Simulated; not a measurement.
# Ag2Se2K2, r2SCAN: a self-consistent calculation at fixed positions

Program: an electronic-structure code (development build), plane waves with its own PAW datasets. The cell matches entry 1509424 of the Crystallography Open Database, at 0.980 times its volume per atom.

## Input

Lengths are in Å, energies in eV and positions fractional. Keys for the starting density, mixing and convergence are left out.

```yaml
crystal:
  lattice:
    - [4.489221, 0.0, 0.0]
    - [0.0, 4.489221, 0.0]
    - [0.0, 0.0, 7.538316]
  atoms:
    - { symbol: Ag, position: [0.0, 0.0, 0.0] }
    - { symbol: Ag, position: [0.5, 0.5, 0.0] }
    - { symbol: Se, position: [0.0, 0.5, 0.2158] }
    - { symbol: Se, position: [0.5, 0.0, 0.7842] }
    - { symbol: K, position: [0.0, 0.5, 0.6579] }
    - { symbol: K, position: [0.5, 0.0, 0.3421] }
kpoints:
  mp_grid: { grid: [4, 4, 3], shift: [0.5, 0.5, 0.5] }
magnetization:
  spin_polarized: false
scf:
  occupations: { method: fermi_dirac }
  lower_state_search: "off"
hamiltonian:
  pseudopotentials: { kind: paw }
  xc: r2scan
basis:
  ecutwfc: 500
```

## Result

- Free energy: -29253.9157 eV per cell, -4875.6526 eV per atom (its zero depends on the PAW datasets)
- Energy extrapolated to zero smearing: -29253.9157 eV per cell
- Valence electrons: 88
- k-points at the start of the run: 6
- Spin: not polarised

Electrons near each atom are the smooth valence density's integral over a sphere (radii in Å: Ag 1.40, Se 1.40, K 1.40). The spheres may overlap, only waves up to 11 Å⁻¹ are summed, and the values aren't ionic charges.

| Atom | Electrons |
|---|---|
| Ag 1 | 18.03 |
| Ag 2 | 18.03 |
| Se 3 | 15.08 |
| Se 4 | 15.08 |
| K 5 | 7.85 |
| K 6 | 7.85 |

Long-wave Fourier components of the smooth valence density, as the integral over the cell of the density times exp(-iG·r), in electrons:

| h k l | d, Å | Re | Im |
|---|---|---|---|
| 0 0 1 | 7.538 | 33.1 | 0.00 |
| 0 1 1 | 3.857 | 0.00 | 14.4 |
| 0 1 -1 | 3.857 | 0.00 | -14.4 |
| 1 0 1 | 3.857 | 0.00 | -14.4 |
| 1 0 -1 | 3.857 | 0.00 | 14.4 |
| 0 0 2 | 3.769 | 1.38 | 0.00 |
| 1 1 0 | 3.174 | -6.92 | 0.00 |
| 1 -1 0 | 3.174 | -6.92 | 0.00 |
| 1 1 1 | 2.926 | 25.8 | 0.00 |
| 1 1 -1 | 2.926 | 25.8 | 0.00 |
| 1 -1 1 | 2.926 | 25.8 | 0.00 |
| 1 -1 -1 | 2.926 | 25.8 | 0.00 |
| 0 1 2 | 2.887 | 0.00 | 17.7 |
| 0 1 -2 | 2.887 | 0.00 | -17.7 |

This state isn't known to be the ground state.
